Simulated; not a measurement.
# HgS4Cd, PBE0: a self-consistent calculation at fixed positions

Program: an electronic-structure code (development build), plane waves with its own PAW datasets. The cell is strained, with displaced atoms. It was generated, and needn't be a real material.

## Input

Lengths are in Å, energies in eV and positions fractional. Keys for the starting density, mixing and convergence are left out.

```yaml
crystal:
  lattice:
    - [0.019493, -0.028641, 4.242238]
    - [5.68018, -5.681813, 2.184927]
    - [5.726075, 5.7472, -2.133245]
  atoms:
    - { symbol: Hg, position: [0.032515, 0.993897, 0.994379] }
    - { symbol: S, position: [0.456853, 0.021869, 0.306045] }
    - { symbol: S, position: [0.491244, 0.329761, 0.985781] }
    - { symbol: S, position: [0.165174, 0.964826, 0.711066] }
    - { symbol: S, position: [0.830007, 0.692648, 0.024884] }
    - { symbol: Cd, position: [0.689815, 0.507528, 0.47076] }
kpoints:
  mp_grid: { grid: [3, 1, 1], shift: [0, 0, 0] }
magnetization:
  spin_polarized: false
scf:
  occupations: { method: fermi_dirac, width: 0.0531 }
hamiltonian:
  pseudopotentials: { kind: paw }
  xc: pbe0
basis:
  ecutwfc: 420
```

## Result

The hybrid ran on the mesh above. Its free energy and density were then corrected to a 5×3×3 mesh, by adding the change that a PBE run showed between the two meshes.

- Free energy: -25670.4366 eV per cell, -4278.4061 eV per atom (its zero depends on the PAW datasets)
- Valence electrons: 64
- k-points at the start of the run: 2
- Spin: not polarised

Electrons near each atom are the smooth valence density's integral over a sphere (radii in Å: Hg 1.40, S 1.32, Cd 1.40). The spheres may overlap, only waves up to 11 Å⁻¹ are summed, and the values aren't ionic charges.

| Atom | Electrons |
|---|---|
| Hg 1 | 18.34 |
| S 2 | 4.79 |
| S 3 | 4.73 |
| S 4 | 4.85 |
| S 5 | 4.74 |
| Cd 6 | 18.40 |

Long-wave Fourier components of the smooth valence density, as its integral over the cell times exp(-iG·r), in electrons:

| h k l | d, Å | Re | Im |
|---|---|---|---|
| 0 0 1 | 8.110 | 7.70 | -2.94 |
| 0 1 0 | 8.016 | 6.01 | 2.34 |
| 0 1 1 | 5.703 | 27.1 | 3.98 |
| 0 1 -1 | 5.699 | 28.0 | -3.95 |
| 0 0 2 | 4.055 | 30.4 | 6.87 |
| 0 2 0 | 4.008 | 32.5 | 1.01 |
| 1 1 -1 | 3.993 | 9.23 | 10.5 |
| 1 1 0 | 3.988 | 16.7 | -16.5 |
| 1 0 -1 | 3.964 | 13.7 | -19.4 |
| 1 0 0 | 3.958 | 5.32 | 10.2 |
| 0 1 2 | 3.619 | -6.00 | -2.46 |
| 0 1 -2 | 3.618 | -9.57 | 4.69 |
| 0 2 1 | 3.594 | -9.44 | 0.90 |
| 0 2 -1 | 3.592 | -3.40 | 5.12 |

This state isn't known to be the ground state.
